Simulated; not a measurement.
# Pt2Si2Tm, PBE: a self-consistent calculation at fixed positions

Program: an electronic-structure code (development build), plane waves with its own PAW datasets. The cell is disordered. It was generated, and needn't be a real material.

## Input

Lengths are in Å, energies in eV and positions fractional. Keys for the starting density, mixing and convergence are left out.

```yaml
crystal:
  lattice:
    - [4.229622, -0.166931, -0.620457]
    - [-0.022299, 4.844222, 0.508617]
    - [0.050284, 0.394806, 4.309371]
  atoms:
    - { symbol: Pt, position: [0.154941, 0.637662, 0.716936] }
    - { symbol: Pt, position: [0.030174, 0.155503, 0.56477] }
    - { symbol: Si, position: [0.803795, 0.49319, 0.112636] }
    - { symbol: Si, position: [0.544031, 0.386563, 0.543982] }
    - { symbol: Tm, position: [0.507545, 0.973351, 0.140324] }
kpoints:
  mp_grid: { grid: [4, 4, 4], shift: [0.5, 0.0, 0.0] }
magnetization:
  spin_polarized: false
scf:
  occupations: { method: fermi_dirac }
  lower_state_search: "off"
hamiltonian:
  pseudopotentials: { kind: paw }
  xc: pbe
basis:
  ecutwfc: 420
```

## Result

- Free energy: -39231.0568 eV per cell, -7846.2114 eV per atom (its zero depends on the PAW datasets)
- Energy extrapolated to zero smearing: -39230.8574 eV per cell
- Valence electrons: 67
- k-points at the start of the run: 32
- Spin: not polarised

Electrons near each atom are the smooth valence density's integral over a sphere (radii in Å: Pt 1.40, Si 1.40, Tm 1.40). The spheres may overlap, only waves up to 11 Å⁻¹ are summed, and the values aren't ionic charges.

| Atom | Electrons |
|---|---|
| Pt 1 | 17.24 |
| Pt 2 | 17.35 |
| Si 3 | 3.72 |
| Si 4 | 3.91 |
| Tm 5 | 21.01 |

Long-wave Fourier components of the smooth valence density, as its integral over the cell times exp(-iG·r), in electrons:

| h k l | d, Å | Re | Im |
|---|---|---|---|
| 0 1 0 | 4.775 | 13.5 | 0.56 |
| 1 0 0 | 4.236 | 1.47 | -10.6 |
| 0 0 1 | 4.210 | -4.15 | 3.85 |
| 0 1 1 | 3.503 | 3.21 | -7.19 |
| 1 -1 0 | 3.222 | -19.1 | 10.7 |
| 1 0 -1 | 3.197 | -32.0 | -17.7 |
| 1 1 0 | 3.118 | -7.81 | -2.06 |
| 0 1 -1 | 2.898 | 7.91 | 24.2 |
| 1 -1 -1 | 2.891 | -13.1 | -9.55 |
| 1 0 1 | 2.812 | -8.88 | 25.2 |
| 1 1 1 | 2.542 | -20.3 | 18.9 |
| 1 1 -1 | 2.472 | -6.16 | -10.3 |
| 0 2 0 | 2.388 | 8.63 | -11.2 |
| 1 -1 1 | 2.320 | -13.1 | 0.84 |

This state isn't known to be the ground state.
